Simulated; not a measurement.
# Ce2H2Ge2Os2, PBE +U: a self-consistent calculation at fixed positions

Program: an electronic-structure code (development build), plane waves with its own PAW datasets. The cell is a known structure type with other elements put in, at an estimated volume. It was generated, and needn't be a real material.

## Input

Lengths are in Å, energies in eV and positions fractional. Keys for the starting density, mixing and convergence are left out.

```yaml
crystal:
  lattice:
    - [4.10235051, 0.0, 0.0]
    - [0.0, 4.10235051, 0.0]
    - [0.0, 0.0, 7.85437676]
  atoms:
    - { symbol: Ce, position: [0.25, 0.25, 0.6709], spin: 1.0 }
    - { symbol: Ce, position: [0.75, 0.75, 0.3291], spin: 1.0 }
    - { symbol: H, position: [0.25, 0.75, 0.5] }
    - { symbol: H, position: [0.75, 0.25, 0.5] }
    - { symbol: Ge, position: [0.25, 0.25, 0.1643] }
    - { symbol: Ge, position: [0.75, 0.75, 0.8357] }
    - { symbol: Os, position: [0.75, 0.25, 0.0], spin: 2.0 }
    - { symbol: Os, position: [0.25, 0.75, 0.0], spin: 2.0 }
kpoints:
  mp_grid: { grid: [5, 5, 3], shift: [0.5, 0.5, 0.5] }
magnetization:
  spin_polarized: true
scf:
  occupations: { method: fermi_dirac }
hamiltonian:
  pseudopotentials: { kind: paw }
  xc: pbe
  hubbard:
    projectors: all-electron-ortho-atomic
    sites:
      - { species: Ce, l: f, u_eff: 5.02 }
      - { species: Os, l: d, u_eff: 3.55 }
basis:
  ecutwfc: 420
```

## Result

- Free energy: -44537.0696 eV per cell, -5567.1337 eV per atom (its zero depends on the PAW datasets)
- Energy extrapolated to zero smearing: -44537.0209 eV per cell
- Valence electrons: 86
- k-points at the start of the run: 38 (the crystal's symmetry wasn't imposed)
- Spin: collinear
- Total spin moment of the cell: about 2.1 μB

Electrons near each atom are the smooth valence density's integral over a sphere (radii in Å: Ce 1.40, H 0.66, Ge 1.40, Os 1.40). The spheres may overlap, only waves up to 11 Å⁻¹ are summed, and the values aren't ionic charges. The spin moments are the program's own, from other spheres that don't overlap.

| Atom | Electrons | Spin moment, μB |
|---|---|---|
| Ce 1 | 9.30 | 0.94 |
| Ce 2 | 9.30 | 0.94 |
| H 3 | 0.66 | 0.00 |
| H 4 | 0.66 | 0.00 |
| Ge 5 | 13.62 | 0.00 |
| Ge 6 | 13.62 | 0.00 |
| Os 7 | 15.18 | -0.02 |
| Os 8 | 15.18 | -0.02 |

Long-wave Fourier components of the smooth valence density, as its integral over the cell times exp(-iG·r), in electrons:

| h k l | d, Å | Re | Im |
|---|---|---|---|
| 0 0 1 | 7.854 | 31.2 | 0.00 |
| 0 0 2 | 3.927 | 6.86 | 0.00 |
| 0 1 1 | 3.636 | -7.77 | 0.00 |
| 0 1 -1 | 3.636 | 7.77 | 0.00 |
| 1 0 1 | 3.636 | -7.77 | 0.00 |
| 1 0 -1 | 3.636 | 7.77 | 0.00 |
| 1 1 0 | 2.901 | -8.52 | 0.00 |
| 1 -1 0 | 2.901 | 8.50 | 0.00 |
| 0 1 2 | 2.837 | -23.3 | 0.00 |
| 0 1 -2 | 2.837 | 23.3 | 0.00 |
| 1 0 2 | 2.837 | -23.3 | 0.00 |
| 1 0 -2 | 2.837 | 23.3 | 0.00 |
| 1 1 1 | 2.721 | 9.34 | 0.00 |
| 1 1 -1 | 2.721 | 9.34 | 0.00 |

This state isn't known to be the ground state. An open f shell has many self-consistent states, and a run often ends in a higher one.
